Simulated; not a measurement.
# Ag2Tb2, r2SCAN: a self-consistent calculation at fixed positions

Program: an electronic-structure code (development build), plane waves with its own PAW datasets. The cell matches entry 1509553 of the Crystallography Open Database, at 1.003 times its volume per atom.

## Input

Lengths are in Å, energies in eV and positions fractional. Keys for the starting density, mixing and convergence are left out.

```yaml
crystal:
  lattice:
    - [7.24643602, 0.0, 0.0]
    - [0.0, 3.62321801, 0.0]
    - [0.0, 0.0, 3.62321801]
  atoms:
    - { symbol: Ag, position: [0.0, 0.0, 0.0], spin: 0.0 }
    - { symbol: Ag, position: [0.5, 0.0, 0.0], spin: 0.0 }
    - { symbol: Tb, position: [0.25, 0.5, 0.5], spin: 6.0 }
    - { symbol: Tb, position: [0.75, 0.5, 0.5], spin: 6.0 }
kpoints:
  mp_grid: { grid: [3, 5, 5], shift: [0.5, 0.5, 0.5] }
magnetization:
  spin_polarized: true
scf:
  occupations: { method: fermi_dirac }
hamiltonian:
  pseudopotentials: { kind: paw }
  xc: r2scan
basis:
  ecutwfc: 500
```

## Result

- Free energy: -35122.8934 eV per cell, -8780.7234 eV per atom (its zero depends on the PAW datasets)
- Energy extrapolated to zero smearing: -35122.8068 eV per cell
- Valence electrons: 76
- k-points at the start of the run: 38 (the crystal's symmetry wasn't imposed)
- Spin: collinear
- Total spin moment of the cell: about 12.5 μB

Electrons near each atom are the smooth valence density's integral over a sphere (radii in Å: Ag 1.40, Tb 1.40). The spheres may overlap, only waves up to 11 Å⁻¹ are summed, and the values aren't ionic charges. The spin moments are the program's own, from other spheres that don't overlap.

| Atom | Electrons | Spin moment, μB |
|---|---|---|
| Ag 1 | 18.19 | 0.04 |
| Ag 2 | 18.19 | 0.04 |
| Tb 3 | 16.68 | 6.03 |
| Tb 4 | 16.68 | 6.03 |

Long-wave Fourier components of the smooth valence density, as its integral over the cell times exp(-iG·r), in electrons:

| h k l | d, Å | Re | Im |
|---|---|---|---|
| 0 0 1 | 3.623 | 2.43 | 0.00 |
| 0 1 0 | 3.623 | 2.43 | 0.00 |
| 2 0 0 | 3.623 | 2.43 | 0.00 |
| 0 1 1 | 2.562 | 42.2 | 0.00 |
| 0 1 -1 | 2.562 | 42.2 | 0.00 |
| 2 0 1 | 2.562 | 42.2 | 0.00 |
| 2 0 -1 | 2.562 | 42.2 | 0.00 |
| 2 1 0 | 2.562 | 42.2 | 0.00 |
| 2 -1 0 | 2.562 | 42.2 | 0.00 |
| 2 1 1 | 2.092 | 1.18 | 0.00 |
| 2 1 -1 | 2.092 | 1.20 | 0.00 |
| 2 -1 1 | 2.092 | 1.20 | 0.00 |
| 2 -1 -1 | 2.092 | 1.18 | 0.00 |
| 0 0 2 | 1.812 | 27.5 | 0.00 |

This state isn't known to be the ground state. An open f shell has many self-consistent states, and a run often ends in a higher one.
